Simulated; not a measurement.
# BaGe2, r2SCAN: a self-consistent calculation at fixed positions

Program: an electronic-structure code (development build), plane waves with its own PAW datasets. The cell is a known structure type with other elements put in, at an estimated volume. It was generated, and needn't be a real material.

## Input

Lengths are in Å, energies in eV and positions fractional. Keys for the starting density, mixing and convergence are left out.

```yaml
crystal:
  lattice:
    - [0.0, 3.175046, 3.175046]
    - [3.175046, 0.0, 3.175046]
    - [3.175046, 3.175046, 0.0]
  atoms:
    - { symbol: Ba, position: [0.0, 0.0, 0.0] }
    - { symbol: Ge, position: [0.25, 0.25, 0.25] }
    - { symbol: Ge, position: [0.75, 0.75, 0.75] }
kpoints:
  mp_grid: { grid: [5, 5, 5], shift: [0.0, 0.0, 0.0] }
magnetization:
  spin_polarized: false
scf:
  occupations: { method: fermi_dirac }
  lower_state_search: "off"
hamiltonian:
  pseudopotentials: { kind: paw }
  xc: r2scan
basis:
  ecutwfc: 500
```

## Result

- Free energy: -14566.5756 eV per cell, -4855.5252 eV per atom (its zero depends on the PAW datasets)
- Energy extrapolated to zero smearing: -14566.5644 eV per cell
- Valence electrons: 38
- k-points at the start of the run: 10
- Spin: not polarised

Electrons near each atom are the smooth valence density's integral over a sphere (radii in Å: Ba 1.40, Ge 1.40). The spheres may overlap, only waves up to 11 Å⁻¹ are summed, and the values aren't ionic charges.

| Atom | Electrons |
|---|---|
| Ba 1 | 7.90 |
| Ge 2 | 13.09 |
| Ge 3 | 13.09 |

Long-wave Fourier components of the smooth valence density, as its integral over the cell times exp(-iG·r), in electrons:

| h k l | d, Å | Re | Im |
|---|---|---|---|
| 0 0 1 | 3.666 | 4.72 | 0.00 |
| 0 1 0 | 3.666 | 4.72 | 0.00 |
| 1 0 0 | 3.666 | 4.72 | 0.00 |
| 1 1 1 | 3.666 | 4.72 | 0.00 |
| 0 1 1 | 3.175 | -16.1 | 0.00 |
| 1 0 1 | 3.175 | -16.1 | 0.00 |
| 1 1 0 | 3.175 | -16.1 | 0.00 |
| 0 1 -1 | 2.245 | 17.5 | 0.00 |
| 1 0 -1 | 2.245 | 17.5 | 0.00 |
| 1 1 2 | 2.245 | 17.5 | 0.00 |
| 1 2 1 | 2.245 | 17.5 | 0.00 |
| 1 -1 0 | 2.245 | 17.5 | 0.00 |
| 2 1 1 | 2.245 | 17.5 | 0.00 |
| 1 1 -1 | 1.915 | 0.68 | 0.00 |

This state isn't known to be the ground state.
